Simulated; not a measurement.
# Nb4Mn8, a composed functional: a self-consistent calculation at fixed positions

Program: an electronic-structure code (development build), plane waves with its own PAW datasets. The cell is a known structure type with other elements put in, at an estimated volume. It was generated, and needn't be a real material.

## Input

Lengths are in Å, energies in eV and positions fractional. Keys for the starting density, mixing and convergence are left out.

```yaml
crystal:
  lattice:
    - [4.864241, 0.0, 0.0]
    - [-2.432121, 4.21256, 0.0]
    - [0.0, 0.0, 7.998001]
  atoms:
    - { symbol: Nb, position: [0.3333, 0.6667, 0.063] }
    - { symbol: Nb, position: [0.6666, 0.3333, 0.563] }
    - { symbol: Nb, position: [0.3333, 0.6667, 0.437] }
    - { symbol: Nb, position: [0.6667, 0.3334, 0.937] }
    - { symbol: Mn, position: [0.833, 0.666, 0.25] }
    - { symbol: Mn, position: [0.167, 0.833, 0.75] }
    - { symbol: Mn, position: [0.334, 0.167, 0.25] }
    - { symbol: Mn, position: [0.167, 0.334, 0.75] }
    - { symbol: Mn, position: [0.833, 0.167, 0.25] }
    - { symbol: Mn, position: [0.666, 0.833, 0.75] }
    - { symbol: Mn, position: [0.0, 0.0, 0.0] }
    - { symbol: Mn, position: [0.0, 0.0, 0.5] }
kpoints:
  mp_grid: { grid: [4, 4, 3], shift: [0.0, 0.0, 0.5] }
magnetization:
  spin_polarized: false
scf:
  occupations: { method: fermi_dirac, width: 0.0242 }
  lower_state_search: "off"
hamiltonian:
  pseudopotentials: { kind: paw }
  xc: { exchange: { pbe: 0.71, slater: 0.29 }, correlation: lyp }
basis:
  ecutwfc: 420
```

## Result

- Free energy: -49022.2822 eV per cell, -4085.1902 eV per atom (its zero depends on the PAW datasets)
- Energy extrapolated to zero smearing: -49022.2651 eV per cell
- Valence electrons: 172
- k-points at the start of the run: 17
- Spin: not polarised

Electrons near each atom are the smooth valence density's integral over a sphere (radii in Å: Nb 1.40, Mn 1.40). The spheres may overlap, only waves up to 11 Å⁻¹ are summed, and the values aren't ionic charges.

| Atom | Electrons |
|---|---|
| Nb 1 | 11.37 |
| Nb 2 | 11.37 |
| Nb 3 | 11.37 |
| Nb 4 | 11.37 |
| Mn 5 | 15.08 |
| Mn 6 | 15.08 |
| Mn 7 | 15.08 |
| Mn 8 | 15.08 |
| Mn 9 | 15.08 |
| Mn 10 | 15.08 |
| Mn 11 | 15.07 |
| Mn 12 | 15.07 |

Long-wave Fourier components of the smooth valence density, as its integral over the cell times exp(-iG·r), in electrons:

| h k l | d, Å | Re | Im |
|---|---|---|---|
| 0 1 0 | 4.213 | 18.5 | 0.00 |
| 1 0 0 | 4.213 | 18.5 | 0.00 |
| 1 -1 0 | 4.213 | 18.5 | -0.01 |
| 0 0 2 | 3.999 | -23.6 | 0.00 |
| 0 1 1 | 3.727 | -9.26 | 0.00 |
| 0 1 -1 | 3.727 | 9.25 | 0.00 |
| 1 0 1 | 3.727 | 9.26 | 0.00 |
| 1 0 -1 | 3.727 | -9.25 | 0.00 |
| 1 -1 1 | 3.727 | -9.26 | 0.00 |
| 1 -1 -1 | 3.727 | 9.26 | 0.00 |
| 0 1 2 | 2.900 | 1.23 | 0.00 |
| 0 1 -2 | 2.900 | 1.24 | 0.00 |
| 1 0 2 | 2.900 | 1.23 | 0.00 |
| 1 0 -2 | 2.900 | 1.24 | 0.00 |

This state isn't known to be the ground state.
